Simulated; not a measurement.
# F6NaMnCs2, PBE: a self-consistent calculation at fixed positions

Program: an electronic-structure code (development build), plane waves with its own PAW datasets. The cell is a slab in vacuum. It was generated, and needn't be a real material.

## Input

Lengths are in Å, energies in eV and positions fractional. Keys for the starting density, mixing and convergence are left out.

```yaml
crystal:
  lattice:
    - [6.295237, 0.0, 0.0]
    - [0.193864, 8.687382, 0.0]
    - [0.0, 0.0, 14.49313]
  atoms:
    - { symbol: F, position: [0.600358, 0.605525, 0.168933] }
    - { symbol: F, position: [0.319938, 0.88765, 0.046336] }
    - { symbol: F, position: [0.59848, 0.182305, 0.167249] }
    - { symbol: F, position: [0.395229, 0.389853, 0.07754] }
    - { symbol: F, position: [0.822301, 0.394238, 0.080946] }
    - { symbol: F, position: [0.894095, 0.886148, 0.050258] }
    - { symbol: Na, position: [0.59452, 0.887662, 0.171775] }
    - { symbol: Mn, position: [0.598588, 0.390289, 0.168819] }
    - { symbol: Cs, position: [0.100466, 0.63529, 0.169222] }
    - { symbol: Cs, position: [0.103756, 0.135663, 0.169148] }
kpoints:
  mp_grid: { grid: [3, 2, 1], shift: [0.0, 0.5, 0.0] }
magnetization:
  spin_polarized: false
scf:
  occupations: { method: fermi_dirac }
  lower_state_search: "off"
hamiltonian:
  pseudopotentials: { kind: paw }
  xc: pbe
basis:
  ecutwfc: 420
```

## Result

- Free energy: -21578.4531 eV per cell, -2157.8453 eV per atom (its zero depends on the PAW datasets)
- Energy extrapolated to zero smearing: -21578.2515 eV per cell
- Valence electrons: 84
- k-points at the start of the run: 3
- Spin: not polarised

Electrons near each atom are the smooth valence density's integral over a sphere (radii in Å: F 0.96, Na 1.40, Mn 1.40, Cs 1.40). The spheres may overlap, only waves up to 11 Å⁻¹ are summed, and the values aren't ionic charges.

| Atom | Electrons |
|---|---|
| F 1 | 6.69 |
| F 2 | 6.56 |
| F 3 | 6.71 |
| F 4 | 6.65 |
| F 5 | 6.63 |
| F 6 | 6.56 |
| Na 7 | 8.15 |
| Mn 8 | 15.31 |
| Cs 9 | 6.67 |
| Cs 10 | 6.67 |

Long-wave Fourier components of the smooth valence density, as its integral over the cell times exp(-iG·r), in electrons:

| h k l | d, Å | Re | Im |
|---|---|---|---|
| 0 0 1 | 14.493 | 52.5 | -57.7 |
| 0 1 0 | 8.687 | -7.12 | -4.96 |
| 0 1 1 | 7.451 | -8.68 | 6.46 |
| 0 1 -1 | 7.451 | 3.45 | -9.57 |
| 0 0 2 | 7.247 | -7.10 | -61.7 |
| 1 0 0 | 6.294 | -17.8 | 12.2 |
| 1 0 1 | 5.773 | 2.71 | 21.6 |
| 1 0 -1 | 5.773 | -19.8 | -10.1 |
| 0 1 2 | 5.565 | -0.22 | 13.7 |
| 0 1 -2 | 5.565 | 12.7 | -3.25 |
| 1 1 0 | 5.152 | 13.8 | 0.23 |
| 1 -1 0 | 5.043 | 3.38 | -14.2 |
| 1 1 1 | 4.854 | 9.33 | -8.75 |
| 1 1 -1 | 4.854 | 9.07 | 9.21 |

This state isn't known to be the ground state.
